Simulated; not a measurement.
# Sr2F12Pb2, r2SCAN: a self-consistent calculation at fixed positions

Program: an electronic-structure code (development build), plane waves with its own PAW datasets. The cell is a slab in vacuum. It was generated, and needn't be a real material.

## Input

Lengths are in Å, energies in eV and positions fractional. Keys for the starting density, mixing and convergence are left out.

```yaml
crystal:
  lattice:
    - [5.211058, 0.0, 0.0]
    - [0.009238, -5.223312, 0.0]
    - [0.0, 0.0, 18.472157]
  atoms:
    - { symbol: Sr, position: [0.968346, 0.012961, 0.168475] }
    - { symbol: Sr, position: [0.035345, 0.976215, 0.417759] }
    - { symbol: F, position: [0.18169, 0.171794, 0.297804] }
    - { symbol: F, position: [0.180591, 0.811032, 0.056585] }
    - { symbol: F, position: [0.830883, 0.792546, 0.306725] }
    - { symbol: F, position: [0.769112, 0.188058, 0.06819] }
    - { symbol: F, position: [0.795826, 0.84513, 0.052073] }
    - { symbol: F, position: [0.834675, 0.219252, 0.305716] }
    - { symbol: F, position: [0.191443, 0.227162, 0.057952] }
    - { symbol: F, position: [0.173524, 0.855774, 0.299266] }
    - { symbol: F, position: [0.472267, 0.982148, 0.430321] }
    - { symbol: F, position: [0.008062, 0.45983, 0.188227] }
    - { symbol: F, position: [0.501005, 0.484194, 0.176171] }
    - { symbol: F, position: [0.490158, 0.534514, 0.429664] }
    - { symbol: Pb, position: [0.541056, 0.521123, 0.313823] }
    - { symbol: Pb, position: [0.491532, 0.502935, 0.066359] }
kpoints:
  mp_grid: { grid: [4, 4, 1], shift: [0.5, 0.0, 0.0] }
magnetization:
  spin_polarized: false
scf:
  occupations: { method: fermi_dirac }
  lower_state_search: "off"
hamiltonian:
  pseudopotentials: { kind: paw }
  xc: r2scan
basis:
  ecutwfc: 500
```

## Result

- Free energy: -40666.3860 eV per cell, -2541.6491 eV per atom (its zero depends on the PAW datasets)
- Energy extrapolated to zero smearing: -40666.2970 eV per cell
- Valence electrons: 132
- k-points at the start of the run: 8
- Spin: not polarised

Electrons near each atom are the smooth valence density's integral over a sphere (radii in Å: Sr 1.40, F 0.96, Pb 1.40). The spheres may overlap, only waves up to 11 Å⁻¹ are summed, and the values aren't ionic charges.

| Atom | Electrons |
|---|---|
| Sr 1 | 8.01 |
| Sr 2 | 7.99 |
| F 3 | 6.63 |
| F 4 | 6.62 |
| F 5 | 6.74 |
| F 6 | 6.68 |
| F 7 | 6.61 |
| F 8 | 6.70 |
| F 9 | 6.67 |
| F 10 | 6.67 |
| F 11 | 6.71 |
| F 12 | 6.68 |
| F 13 | 6.73 |
| F 14 | 6.67 |
| Pb 15 | 11.87 |
| Pb 16 | 11.90 |

Long-wave Fourier components of the smooth valence density, as the integral over the cell of the density times exp(-iG·r), in electrons:

| h k l | d, Å | Re | Im |
|---|---|---|---|
| 0 0 1 | 18.472 | 13.7 | -86.4 |
| 0 0 2 | 9.236 | -2.02 | -1.56 |
| 0 0 3 | 6.157 | 24.4 | -32.7 |
| 0 1 0 | 5.223 | -0.41 | 0.12 |
| 1 0 0 | 5.211 | -0.38 | 0.49 |
| 0 1 1 | 5.026 | -9.51 | -1.66 |
| 0 1 -1 | 5.026 | -6.42 | -8.35 |
| 1 0 1 | 5.015 | 8.76 | -2.78 |
| 1 0 -1 | 5.015 | 5.24 | 6.45 |
| 0 0 4 | 4.618 | -2.92 | -32.6 |
| 0 1 2 | 4.547 | 1.10 | 13.4 |
| 0 1 -2 | 4.547 | 14.5 | -6.07 |
| 1 0 2 | 4.538 | -11.8 | -10.1 |
| 1 0 -2 | 4.538 | -14.1 | 3.40 |

This state isn't known to be the ground state.
